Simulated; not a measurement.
# Fe2Sb2Se, PBE: a self-consistent calculation at fixed positions

Program: an electronic-structure code (development build), plane waves with its own PAW datasets. The cell is a known structure type with other elements put in, at an estimated volume. It was generated, and needn't be a real material.

## Input

Lengths are in Å, energies in eV and positions fractional. Keys for the starting density, mixing and convergence are left out.

```yaml
crystal:
  lattice:
    - [0.0, 4.23363, 0.0]
    - [4.23363, 0.0, 0.0]
    - [2.116815, 2.116815, -5.608053]
  atoms:
    - { symbol: Fe, position: [0.75, 0.25, 0.5] }
    - { symbol: Fe, position: [0.25, 0.75, 0.5] }
    - { symbol: Sb, position: [0.375, 0.375, 0.25] }
    - { symbol: Sb, position: [0.625, 0.625, 0.75] }
    - { symbol: Se, position: [0.0, 0.0, 0.0] }
kpoints:
  mp_grid: { grid: [5, 5, 3], shift: [0.0, 0.0, 0.0] }
magnetization:
  spin_polarized: false
scf:
  occupations: { method: cold, width: 0.0751 }
  lower_state_search: "off"
hamiltonian:
  pseudopotentials: { kind: paw }
  xc: pbe
basis:
  ecutwfc: 420
```

## Result

- Free energy: -27396.1512 eV per cell, -5479.2302 eV per atom (its zero depends on the PAW datasets)
- Energy extrapolated to zero smearing: -27396.1510 eV per cell
- Valence electrons: 78
- k-points at the start of the run: 24
- Spin: not polarised

Electrons near each atom are the smooth valence density's integral over a sphere (radii in Å: Fe 1.40, Sb 1.40, Se 1.40). The spheres may overlap, only waves up to 11 Å⁻¹ are summed, and the values aren't ionic charges.

| Atom | Electrons |
|---|---|
| Fe 1 | 15.69 |
| Fe 2 | 15.69 |
| Sb 3 | 13.28 |
| Sb 4 | 13.28 |
| Se 5 | 14.71 |

Long-wave Fourier components of the smooth valence density, as its integral over the cell times exp(-iG·r), in electrons:

| h k l | d, Å | Re | Im |
|---|---|---|---|
| 0 0 1 | 5.608 | -14.7 | 0.00 |
| 0 1 0 | 3.961 | -2.58 | 0.00 |
| 0 1 1 | 3.961 | -2.58 | 0.00 |
| 1 0 0 | 3.961 | -2.58 | 0.00 |
| 1 0 1 | 3.961 | -2.58 | 0.00 |
| 1 1 1 | 2.994 | 5.56 | 0.00 |
| 1 -1 0 | 2.994 | 5.56 | 0.00 |
| 0 0 2 | 2.804 | 15.7 | 0.00 |
| 0 1 2 | 2.802 | 22.2 | 0.00 |
| 0 1 -1 | 2.802 | 22.2 | 0.00 |
| 1 0 2 | 2.802 | 22.2 | 0.00 |
| 1 0 -1 | 2.802 | 22.2 | 0.00 |
| 1 1 0 | 2.641 | 31.0 | 0.00 |
| 1 1 2 | 2.641 | 31.0 | 0.00 |

This state isn't known to be the ground state.
